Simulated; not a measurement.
# NGeCa3, PBE: a self-consistent calculation at fixed positions

Program: an electronic-structure code (development build), plane waves with its own PAW datasets. The cell is a known structure type with other elements put in, at an estimated volume. It was generated, and needn't be a real material.

## Input

Lengths are in Å, energies in eV and positions fractional. Keys for the starting density, mixing and convergence are left out.

```yaml
crystal:
  lattice:
    - [4.719297, 0.0, 0.0]
    - [0.0, 4.719297, 0.0]
    - [0.0, 0.0, 4.719297]
  atoms:
    - { symbol: "N", position: [0.5, 0.5, 0.5] }
    - { symbol: Ge, position: [0.0, 0.0, 0.0] }
    - { symbol: Ca, position: [0.0, 0.5, 0.5] }
    - { symbol: Ca, position: [0.5, 0.0, 0.5] }
    - { symbol: Ca, position: [0.5, 0.5, 0.0] }
kpoints:
  mp_grid: { grid: [4, 4, 4], shift: [0.0, 0.0, 0.0] }
magnetization:
  spin_polarized: false
scf:
  occupations: { method: fermi_dirac, width: 0.0115 }
  lower_state_search: "off"
hamiltonian:
  pseudopotentials: { kind: paw }
  xc: pbe
basis:
  ecutwfc: 420
```

## Result

- Free energy: -10133.2139 eV per cell, -2026.6428 eV per atom (its zero depends on the PAW datasets)
- Energy extrapolated to zero smearing: -10133.2134 eV per cell
- Valence electrons: 49
- k-points at the start of the run: 10
- Spin: not polarised

Electrons near each atom are the smooth valence density's integral over a sphere (radii in Å: N 1.02, Ge 1.40, Ca 1.40). The spheres may overlap, only waves up to 11 Å⁻¹ are summed, and the values aren't ionic charges.

| Atom | Electrons |
|---|---|
| N 1 | 4.82 |
| Ge 2 | 12.79 |
| Ca 3 | 8.63 |
| Ca 4 | 8.63 |
| Ca 5 | 8.63 |

Long-wave Fourier components of the smooth valence density, as its integral over the cell times exp(-iG·r), in electrons:

| h k l | d, Å | Re | Im |
|---|---|---|---|
| 0 0 1 | 4.719 | -0.21 | 0.00 |
| 0 1 0 | 4.719 | -0.21 | 0.00 |
| 1 0 0 | 4.719 | -0.21 | 0.00 |
| 0 1 1 | 3.337 | 8.07 | 0.00 |
| 0 1 -1 | 3.337 | 8.07 | 0.00 |
| 1 0 1 | 3.337 | 8.07 | 0.00 |
| 1 0 -1 | 3.337 | 8.07 | 0.00 |
| 1 1 0 | 3.337 | 8.07 | 0.00 |
| 1 -1 0 | 3.337 | 8.07 | 0.00 |
| 1 1 1 | 2.725 | 21.3 | 0.00 |
| 1 1 -1 | 2.725 | 21.3 | 0.00 |
| 1 -1 1 | 2.725 | 21.3 | 0.00 |
| 1 -1 -1 | 2.725 | 21.3 | 0.00 |
| 0 0 2 | 2.360 | 24.4 | 0.00 |

This state isn't known to be the ground state.
